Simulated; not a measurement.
# NaLi5Sn4, a composed functional: a self-consistent calculation at fixed positions

Program: an electronic-structure code (development build), plane waves with its own PAW datasets. The cell is strained, with displaced atoms. It was generated, and needn't be a real material.

## Input

Lengths are in Å, energies in eV and positions fractional. Keys for the starting density, mixing and convergence are left out.

```yaml
crystal:
  lattice:
    - [4.572716, -0.070434, -0.094115]
    - [-2.347355, 4.051748, 0.060009]
    - [-2.517967, 1.407633, 10.50895]
  atoms:
    - { symbol: Na, position: [0.500316, 0.491438, 0.498397] }
    - { symbol: Li, position: [0.589721, 0.403594, 0.777225] }
    - { symbol: Li, position: [0.939307, 0.054306, 0.816032] }
    - { symbol: Sn, position: [0.774287, 0.243486, 0.304993] }
    - { symbol: Sn, position: [0.683342, 0.330555, 0.036244] }
    - { symbol: Li, position: [0.850034, 0.144754, 0.561967] }
    - { symbol: Sn, position: [0.227746, 0.778429, 0.660268] }
    - { symbol: Li, position: [0.053607, 0.937184, 0.182229] }
    - { symbol: Sn, position: [0.306333, 0.680959, 0.939693] }
    - { symbol: Li, position: [0.148268, 0.86868, 0.414617] }
kpoints:
  mp_grid: { grid: [3, 3, 1], shift: [0, 0, 0] }
magnetization:
  spin_polarized: false
scf:
  occupations: { method: gaussian, width: 0.0244 }
hamiltonian:
  pseudopotentials: { kind: paw }
  xc:
    exchange: pbe
    correlation: pbe
    exx: { coeff: 0.353, omega: 0.141 }
basis:
  ecutwfc: 420
```

## Result

The hybrid ran on the mesh above. Its free energy and density were then corrected to a 5×5×2 mesh, by adding the change that a PBE run showed between the two meshes.

- Free energy: -26632.6106 eV per cell, -2663.2611 eV per atom (its zero depends on the PAW datasets)
- Valence electrons: 80
- k-points at the start of the run: 5
- Spin: not polarised

Electrons near each atom are the smooth valence density's integral over a sphere (radii in Å: Na 1.40, Li 1.40, Sn 1.40). The spheres may overlap, only waves up to 11 Å⁻¹ are summed, and the values aren't ionic charges.

| Atom | Electrons |
|---|---|
| Na 1 | 8.41 |
| Li 2 | 2.78 |
| Li 3 | 2.68 |
| Sn 4 | 12.29 |
| Sn 5 | 12.36 |
| Li 6 | 2.84 |
| Sn 7 | 12.39 |
| Li 8 | 2.62 |
| Sn 9 | 12.33 |
| Li 10 | 2.88 |

Long-wave Fourier components of the smooth valence density, as its integral over the cell times exp(-iG·r), in electrons:

| h k l | d, Å | Re | Im |
|---|---|---|---|
| 0 0 1 | 10.451 | 2.63 | 2.96 |
| 0 0 2 | 5.225 | 9.90 | 1.09 |
| 1 -1 -1 | 4.011 | -6.50 | -0.87 |
| 0 1 0 | 3.980 | -9.21 | -1.38 |
| 0 1 1 | 3.895 | -22.3 | -2.69 |
| 1 0 0 | 3.874 | -7.18 | 0.94 |
| 1 -1 0 | 3.862 | -21.6 | -4.48 |
| 1 0 -1 | 3.832 | -20.7 | 4.65 |
| 1 -1 -2 | 3.637 | 14.8 | -0.91 |
| 0 1 -1 | 3.566 | 14.6 | -0.32 |
| 0 0 3 | 3.484 | 15.8 | 6.26 |
| 1 0 1 | 3.462 | 15.8 | -0.27 |
| 0 1 2 | 3.390 | -10.2 | -0.08 |
| 1 0 -2 | 3.373 | -10.4 | -1.08 |

This state isn't known to be the ground state.
